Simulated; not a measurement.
# Cu2Ba2Te6La2, r2SCAN: a self-consistent calculation at fixed positions

Program: an electronic-structure code (development build), plane waves with its own PAW datasets. The cell is a known structure type with other elements put in, then strained and with its atoms displaced. It was generated, and needn't be a real material.

## Input

Lengths are in Å, energies in eV and positions fractional. Keys for the starting density, mixing and convergence are left out.

```yaml
crystal:
  lattice:
    - [4.507945, -0.044834, -0.077915]
    - [2.328879, -7.612838, 0.001534]
    - [0.199824, 0.062156, -11.249495]
  atoms:
    - { symbol: Cu, position: [0.484801, 0.030781, 0.745921] }
    - { symbol: Cu, position: [0.52142, 0.932204, 0.265273] }
    - { symbol: Ba, position: [0.752721, 0.493898, 0.734502] }
    - { symbol: Ba, position: [0.264039, 0.479347, 0.258171] }
    - { symbol: Te, position: [0.400616, 0.285477, 0.943827] }
    - { symbol: Te, position: [0.62898, 0.716831, 0.452502] }
    - { symbol: Te, position: [0.572425, 0.740317, 0.051813] }
    - { symbol: Te, position: [0.32709, 0.266174, 0.578477] }
    - { symbol: La, position: [0.997858, 0.995008, 0.01217] }
    - { symbol: La, position: [0.003779, 0.005461, 0.50188] }
    - { symbol: Te, position: [0.085717, 0.851672, 0.774733] }
    - { symbol: Te, position: [0.942541, 0.132912, 0.251006] }
kpoints:
  mp_grid: { grid: [4, 3, 2], shift: [0.5, 0.0, 0.5] }
magnetization:
  spin_polarized: false
scf:
  occupations: { method: fermi_dirac }
  lower_state_search: "off"
hamiltonian:
  pseudopotentials: { kind: paw }
  xc: r2scan
basis:
  ecutwfc: 500
```

## Result

- Free energy: -79706.1259 eV per cell, -6642.1772 eV per atom (its zero depends on the PAW datasets)
- Energy extrapolated to zero smearing: -79706.1255 eV per cell
- Valence electrons: 176
- k-points at the start of the run: 12
- Spin: not polarised

Electrons near each atom are the smooth valence density's integral over a sphere (radii in Å: Cu 1.40, Ba 1.40, Te 1.40, La 1.40). The spheres may overlap, only waves up to 11 Å⁻¹ are summed, and the values aren't ionic charges.

| Atom | Electrons |
|---|---|
| Cu 1 | 18.40 |
| Cu 2 | 18.37 |
| Ba 3 | 7.35 |
| Ba 4 | 7.30 |
| Te 5 | 14.19 |
| Te 6 | 14.25 |
| Te 7 | 14.27 |
| Te 8 | 14.33 |
| La 9 | 8.35 |
| La 10 | 8.21 |
| Te 11 | 14.34 |
| Te 12 | 14.36 |

Long-wave Fourier components of the smooth valence density, as its integral over the cell times exp(-iG·r), in electrons:

| h k l | d, Å | Re | Im |
|---|---|---|---|
| 0 0 1 | 11.244 | -0.50 | 2.42 |
| 0 1 0 | 7.589 | 46.1 | 3.60 |
| 0 1 -1 | 6.324 | -7.82 | 2.42 |
| 0 1 1 | 6.257 | 9.05 | 0.33 |
| 0 0 2 | 5.622 | -19.1 | 1.65 |
| 0 1 -2 | 4.542 | -21.5 | -1.14 |
| 0 1 2 | 4.493 | -33.7 | 2.99 |
| 1 1 0 | 4.343 | -24.1 | -7.48 |
| 1 0 0 | 4.295 | -33.5 | -5.10 |
| 1 1 1 | 4.094 | -8.90 | 2.18 |
| 1 0 1 | 4.063 | 12.1 | -2.79 |
| 1 1 -1 | 4.010 | 28.7 | 8.67 |
| 1 0 -1 | 3.964 | -17.8 | -0.55 |
| 0 2 0 | 3.795 | -1.39 | 8.37 |

This state isn't known to be the ground state.
